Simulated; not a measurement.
# Te5B2, PBE: a self-consistent calculation at fixed positions

Program: an electronic-structure code (development build), plane waves with its own PAW datasets. The cell is a crystal's, with a point defect. It was generated, and needn't be a real material.

## Input

Lengths are in Å, energies in eV and positions fractional. Keys for the starting density, mixing and convergence are left out.

```yaml
crystal:
  lattice:
    - [4.155112, -0.011559, -0.002264]
    - [2.111898, -12.194336, 0.2741]
    - [0.002266, 0.092721, -4.008168]
  atoms:
    - { symbol: Te, position: [0.1786, 0.410068, 0.758008] }
    - { symbol: Te, position: [0.614663, 0.586166, 0.23821] }
    - { symbol: Te, position: [0.98034, 0.852902, 0.220727] }
    - { symbol: Te, position: [0.862663, 0.125132, 0.7767] }
    - { symbol: B, position: [0.103216, 0.658487, 0.733462] }
    - { symbol: B, position: [0.735699, 0.345304, 0.219166] }
    - { symbol: Te, position: [0.468466, 0.871648, 0.775164] }
kpoints:
  mp_grid: { grid: [5, 2, 5], shift: [0.5, 0.0, 0.5] }
magnetization:
  spin_polarized: false
scf:
  occupations: { method: fermi_dirac }
  lower_state_search: "off"
hamiltonian:
  pseudopotentials: { kind: paw }
  xc: pbe
basis:
  ecutwfc: 420
```

## Result

- Free energy: -35202.1633 eV per cell, -5028.8805 eV per atom (its zero depends on the PAW datasets)
- Energy extrapolated to zero smearing: -35202.0308 eV per cell
- Valence electrons: 86
- k-points at the start of the run: 26
- Spin: not polarised

Electrons near each atom are the smooth valence density's integral over a sphere (radii in Å: Te 1.40, B 1.15). The spheres may overlap, only waves up to 11 Å⁻¹ are summed, and the values aren't ionic charges.

| Atom | Electrons |
|---|---|
| Te 1 | 13.81 |
| Te 2 | 13.85 |
| Te 3 | 14.08 |
| Te 4 | 13.80 |
| B 5 | 2.01 |
| B 6 | 1.98 |
| Te 7 | 14.08 |

Long-wave Fourier components of the smooth valence density, as its integral over the cell times exp(-iG·r), in electrons:

| h k l | d, Å | Re | Im |
|---|---|---|---|
| 0 1 0 | 12.179 | 1.46 | 12.2 |
| 0 2 0 | 6.089 | 6.02 | 13.3 |
| 1 1 0 | 4.100 | 6.56 | -2.84 |
| 1 0 0 | 4.092 | 5.28 | 5.88 |
| 0 3 0 | 4.060 | -22.0 | 3.55 |
| 0 0 1 | 4.005 | 7.41 | 11.4 |
| 0 1 -1 | 3.857 | -15.0 | -7.71 |
| 0 1 1 | 3.754 | 19.7 | 10.1 |
| 1 2 0 | 3.707 | 17.1 | 1.54 |
| 1 -1 0 | 3.690 | 7.00 | 16.5 |
| 0 2 -1 | 3.419 | 5.94 | 0.08 |
| 0 2 1 | 3.278 | -5.96 | 3.64 |
| 1 3 0 | 3.170 | -13.9 | -23.8 |
| 1 -2 0 | 3.153 | -24.0 | -3.79 |

This state isn't known to be the ground state.
